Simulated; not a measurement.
# Hg6V4, a composed functional: a self-consistent calculation at fixed positions

Program: an electronic-structure code (development build), plane waves with its own PAW datasets. The cell is a known structure type with other elements put in, at an estimated volume. It was generated, and needn't be a real material.

## Input

Lengths are in Å, energies in eV and positions fractional. Keys for the starting density, mixing and convergence are left out.

```yaml
crystal:
  lattice:
    - [6.181104, 0.0, 0.0]
    - [0.0, 6.181104, 0.0]
    - [0.0, 0.0, 6.181104]
  atoms:
    - { symbol: Hg, position: [0.0, 0.5, 0.5] }
    - { symbol: Hg, position: [0.0, 0.5, 0.0] }
    - { symbol: Hg, position: [0.5, 0.0, 0.5] }
    - { symbol: Hg, position: [0.0, 0.0, 0.5] }
    - { symbol: Hg, position: [0.5, 0.0, 0.0] }
    - { symbol: Hg, position: [0.5, 0.5, 0.0] }
    - { symbol: V, position: [0.25, 0.25, 0.25] }
    - { symbol: V, position: [0.25, 0.75, 0.75] }
    - { symbol: V, position: [0.75, 0.75, 0.25] }
    - { symbol: V, position: [0.75, 0.25, 0.75] }
kpoints:
  mp_grid: { grid: [2, 2, 2], shift: [0, 0, 0] }
magnetization:
  spin_polarized: false
scf:
  occupations: { method: fermi_dirac }
hamiltonian:
  pseudopotentials: { kind: paw }
  xc:
    exchange: hjs_pbesol
    correlation: pbesol
    exx: { coeff: 0.18, omega: 0.196 }
basis:
  ecutwfc: 420
```

## Result

The hybrid ran on the mesh above. Its free energy and density were then corrected to a 3×3×3 mesh, by adding the change that a PBEsol run showed between the two meshes.

- Free energy: -93730.7423 eV per cell, -9373.0742 eV per atom (its zero depends on the PAW datasets)
- Valence electrons: 172
- k-points at the start of the run: 4
- Spin: not polarised

Electrons near each atom are the smooth valence density's integral over a sphere (radii in Å: Hg 1.40, V 1.40). The spheres may overlap, only waves up to 11 Å⁻¹ are summed, and the values aren't ionic charges.

| Atom | Electrons |
|---|---|
| Hg 1 | 18.79 |
| Hg 2 | 18.79 |
| Hg 3 | 18.79 |
| Hg 4 | 18.79 |
| Hg 5 | 18.79 |
| Hg 6 | 18.79 |
| V 7 | 11.92 |
| V 8 | 11.92 |
| V 9 | 11.92 |
| V 10 | 11.92 |

Long-wave Fourier components of the smooth valence density, as its integral over the cell times exp(-iG·r), in electrons:

| h k l | d, Å | Re | Im |
|---|---|---|---|
| 0 1 1 | 4.371 | -31.5 | 0.00 |
| 0 1 -1 | 4.371 | -31.5 | 0.00 |
| 1 0 1 | 4.371 | -31.5 | 0.00 |
| 1 0 -1 | 4.371 | -31.5 | 0.00 |
| 1 1 0 | 4.371 | -31.5 | 0.00 |
| 1 -1 0 | 4.371 | -31.5 | 0.00 |
| 1 1 1 | 3.569 | 0.00 | 36.6 |
| 1 1 -1 | 3.569 | 0.00 | -36.6 |
| 1 -1 1 | 3.569 | 0.00 | -36.6 |
| 1 -1 -1 | 3.569 | 0.00 | 36.6 |
| 0 0 2 | 3.091 | 43.0 | 0.00 |
| 0 2 0 | 3.091 | 43.0 | 0.00 |
| 2 0 0 | 3.091 | 43.0 | 0.00 |
| 1 1 2 | 2.523 | -21.0 | 0.00 |

This state isn't known to be the ground state.
